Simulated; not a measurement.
# Rb4Br5Te, BLYP: a self-consistent calculation at fixed positions

Program: an electronic-structure code (development build), plane waves with its own PAW datasets. The system is an isolated atom, molecule or cluster in a periodic box.

## Input

Lengths are in Å, energies in eV and positions fractional. Keys for the starting density, mixing and convergence are left out.

```yaml
crystal:
  lattice:
    - [17.548686, 0.0, 0.0]
    - [0.0, 16.689493, 0.0]
    - [0.0, 0.0, 17.555115]
  atoms:
    - { symbol: Rb, position: [0.679103584, 0.444952433, 0.549941708] }
    - { symbol: Br, position: [0.505624315, 0.337416506, 0.506778436] }
    - { symbol: Rb, position: [0.320896416, 0.66200633, 0.457005855] }
    - { symbol: Br, position: [0.501138069, 0.551933863, 0.503531454] }
    - { symbol: Rb, position: [0.500091951, 0.445948578, 0.320778902] }
    - { symbol: Br, position: [0.338971255, 0.437051257, 0.452887607] }
    - { symbol: Br, position: [0.51591133, 0.441914953, 0.674768058] }
    - { symbol: Rb, position: [0.507138939, 0.662583494, 0.679221098] }
    - { symbol: Br, position: [0.342857901, 0.539403686, 0.634527352] }
    - { symbol: Te, position: [0.428926091, 0.435976125, 0.562627879] }
kpoints:
  mp_grid: { grid: [1, 1, 1], shift: [0.0, 0.0, 0.0] }
magnetization:
  spin_polarized: false
scf:
  occupations: { method: fermi_dirac }
  lower_state_search: "off"
hamiltonian:
  pseudopotentials: { kind: paw }
  xc: blyp
basis:
  ecutwfc: 420
```

## Result

- Free energy: -34093.9778 eV per cell, -3409.3978 eV per atom (its zero depends on the PAW datasets)
- Energy extrapolated to zero smearing: -34093.8005 eV per cell
- Valence electrons: 87
- k-points at the start of the run: 1
- Spin: not polarised

Electrons near each atom are the smooth valence density's integral over a sphere (radii in Å: Rb 1.40, Br 1.40, Te 1.40). The spheres may overlap, only waves up to 11 Å⁻¹ are summed, and the values aren't ionic charges.

| Atom | Electrons |
|---|---|
| Rb 1 | 7.41 |
| Br 2 | 6.25 |
| Rb 3 | 7.41 |
| Br 4 | 6.18 |
| Rb 5 | 7.41 |
| Br 6 | 6.16 |
| Br 7 | 6.16 |
| Rb 8 | 7.41 |
| Br 9 | 6.11 |
| Te 10 | 14.37 |

Long-wave Fourier components of the smooth valence density, as its integral over the cell times exp(-iG·r), in electrons:

| h k l | d, Å | Re | Im |
|---|---|---|---|
| 0 0 1 | 17.555 | -66.6 | 16.2 |
| 1 0 0 | 17.549 | -66.9 | -17.2 |
| 0 1 0 | 16.689 | -69.2 | -4.50 |
| 1 0 1 | 12.411 | 49.4 | 1.09 |
| 1 0 -1 | 12.411 | 49.4 | 28.4 |
| 0 1 1 | 12.096 | 49.6 | -6.95 |
| 0 1 -1 | 12.096 | 56.3 | 18.2 |
| 1 1 0 | 12.094 | 58.6 | 18.5 |
| 1 -1 0 | 12.094 | 47.7 | 7.09 |
| 1 1 1 | 9.959 | -41.1 | -7.76 |
| 1 1 -1 | 9.959 | -47.1 | -26.6 |
| 1 -1 1 | 9.959 | -39.6 | 5.85 |
| 1 -1 -1 | 9.959 | -29.4 | -14.1 |
| 0 0 2 | 8.778 | 27.3 | -19.8 |

This state isn't known to be the ground state.
